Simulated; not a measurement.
# Ba3As4Li4, r2SCAN: a self-consistent calculation at fixed positions

Program: an electronic-structure code (development build), plane waves with its own PAW datasets. The cell is a slab in vacuum. It was generated, and needn't be a real material.

## Input

Lengths are in Å, energies in eV and positions fractional. Keys for the starting density, mixing and convergence are left out.

```yaml
crystal:
  lattice:
    - [7.105039, 0.0, 0.0]
    - [-0.00441, 4.659139, 0.0]
    - [0.0, 0.0, 16.780691]
  atoms:
    - { symbol: Ba, position: [0.447616, 0.433335, 0.406505] }
    - { symbol: Ba, position: [0.918852, 0.418285, 0.274777] }
    - { symbol: Ba, position: [0.429076, 0.92884, 0.061085] }
    - { symbol: As, position: [0.104418, 0.934668, 0.40845] }
    - { symbol: As, position: [0.750844, 0.923347, 0.398603] }
    - { symbol: As, position: [0.440529, 0.424191, 0.203192] }
    - { symbol: As, position: [0.934417, 0.932154, 0.141004] }
    - { symbol: Li, position: [0.72805, 0.443201, 0.103803] }
    - { symbol: Li, position: [0.133469, 0.420357, 0.102223] }
    - { symbol: Li, position: [0.626094, 0.902513, 0.233358] }
    - { symbol: Li, position: [0.239342, 0.912695, 0.233505] }
kpoints:
  mp_grid: { grid: [3, 4, 1], shift: [0.5, 0.0, 0.0] }
magnetization:
  spin_polarized: false
scf:
  occupations: { method: fermi_dirac }
  lower_state_search: "off"
hamiltonian:
  pseudopotentials: { kind: paw }
  xc: r2scan
basis:
  ecutwfc: 500
```

## Result

- Free energy: -38180.2207 eV per cell, -3470.9292 eV per atom (its zero depends on the PAW datasets)
- Energy extrapolated to zero smearing: -38180.1265 eV per cell
- Valence electrons: 102
- k-points at the start of the run: 7
- Spin: not polarised

Electrons near each atom are the smooth valence density's integral over a sphere (radii in Å: Ba 1.40, As 1.40, Li 1.40). The spheres may overlap, only waves up to 11 Å⁻¹ are summed, and the values aren't ionic charges.

| Atom | Electrons |
|---|---|
| Ba 1 | 7.36 |
| Ba 2 | 7.42 |
| Ba 3 | 7.37 |
| As 4 | 13.93 |
| As 5 | 14.04 |
| As 6 | 14.11 |
| As 7 | 14.08 |
| Li 8 | 2.63 |
| Li 9 | 2.60 |
| Li 10 | 2.73 |
| Li 11 | 2.66 |

Long-wave Fourier components of the smooth valence density, as the integral over the cell of the density times exp(-iG·r), in electrons:

| h k l | d, Å | Re | Im |
|---|---|---|---|
| 0 0 1 | 16.781 | -6.11 | -70.3 |
| 0 0 2 | 8.390 | -7.43 | 2.76 |
| 1 0 0 | 7.105 | 3.31 | 3.89 |
| 1 0 1 | 6.543 | -1.57 | -5.78 |
| 1 0 -1 | 6.543 | -9.27 | -0.45 |
| 0 0 3 | 5.594 | -11.8 | -30.3 |
| 1 0 2 | 5.422 | -1.67 | 2.07 |
| 1 0 -2 | 5.422 | 5.02 | -5.48 |
| 0 1 0 | 4.659 | 17.3 | 8.09 |
| 0 1 1 | 4.489 | -4.49 | -9.87 |
| 0 1 -1 | 4.489 | -10.0 | 2.51 |
| 1 0 3 | 4.395 | 3.43 | -8.23 |
| 1 0 -3 | 4.395 | -4.30 | 12.1 |
| 0 0 4 | 4.195 | -23.7 | 26.4 |

This state isn't known to be the ground state.
